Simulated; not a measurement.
# Ba2Mg2F8, r2SCAN: a self-consistent calculation at fixed positions

Program: an electronic-structure code (development build), plane waves with its own PAW datasets. The cell is disordered. It was generated, and needn't be a real material.

## Input

Lengths are in Å, energies in eV and positions fractional. Keys for the starting density, mixing and convergence are left out.

```yaml
crystal:
  lattice:
    - [5.478172, 0.605704, -0.04231]
    - [-0.775543, 5.682716, -1.51762]
    - [0.323483, -0.481188, 6.378119]
  atoms:
    - { symbol: Ba, position: [0.939875, 0.032343, 0.019612] }
    - { symbol: Ba, position: [0.03445, 0.39546, 0.634366] }
    - { symbol: Mg, position: [0.100785, 0.81158, 0.408012] }
    - { symbol: Mg, position: [0.53539, 0.0802, 0.429661] }
    - { symbol: F, position: [0.405563, 0.544522, 0.392967] }
    - { symbol: F, position: [0.292274, 0.380413, 0.012441] }
    - { symbol: F, position: [0.532171, 0.599123, 0.731214] }
    - { symbol: F, position: [0.991933, 0.520137, 0.092788] }
    - { symbol: F, position: [0.71623, 0.595359, 0.009315] }
    - { symbol: F, position: [0.317145, 0.81464, 0.717229] }
    - { symbol: F, position: [0.536144, 0.331949, 0.159392] }
    - { symbol: F, position: [0.531948, 0.091831, 0.793269] }
kpoints:
  mp_grid: { grid: [3, 3, 3], shift: [0.0, 0.5, 0.0] }
magnetization:
  spin_polarized: false
scf:
  occupations: { method: fermi_dirac }
  lower_state_search: "off"
hamiltonian:
  pseudopotentials: { kind: paw }
  xc: r2scan
basis:
  ecutwfc: 500
```

## Result

- Free energy: -22251.6851 eV per cell, -1854.3071 eV per atom (its zero depends on the PAW datasets)
- Energy extrapolated to zero smearing: -22251.5718 eV per cell
- Valence electrons: 96
- k-points at the start of the run: 14
- Spin: not polarised

Electrons near each atom are the smooth valence density's integral over a sphere (radii in Å: Ba 1.40, Mg 1.40, F 0.96). The spheres may overlap, only waves up to 11 Å⁻¹ are summed, and the values aren't ionic charges.

| Atom | Electrons |
|---|---|
| Ba 1 | 7.33 |
| Ba 2 | 7.34 |
| Mg 3 | 8.86 |
| Mg 4 | 8.68 |
| F 5 | 6.66 |
| F 6 | 6.61 |
| F 7 | 6.61 |
| F 8 | 6.66 |
| F 9 | 6.60 |
| F 10 | 6.67 |
| F 11 | 6.62 |
| F 12 | 6.66 |

Long-wave Fourier components of the smooth valence density, as its integral over the cell times exp(-iG·r), in electrons:

| h k l | d, Å | Re | Im |
|---|---|---|---|
| 0 0 1 | 6.036 | 3.97 | 1.32 |
| 0 1 0 | 5.593 | -11.3 | 0.70 |
| 1 0 0 | 5.508 | -12.7 | -7.33 |
| 0 1 -1 | 5.019 | -6.35 | -12.5 |
| 1 0 1 | 4.127 | 7.05 | 3.93 |
| 1 0 -1 | 4.012 | 4.09 | 16.6 |
| 1 -1 0 | 3.948 | -5.17 | -5.95 |
| 1 1 0 | 3.901 | 4.15 | 9.75 |
| 1 -1 1 | 3.775 | 5.35 | -7.09 |
| 1 1 -1 | 3.648 | -23.5 | 2.19 |
| 0 1 1 | 3.555 | -16.0 | -3.70 |
| 0 1 -2 | 3.126 | 3.36 | -18.8 |
| 0 0 2 | 3.018 | 7.07 | 1.08 |
| 1 1 1 | 2.999 | 5.51 | -5.71 |

This state isn't known to be the ground state.
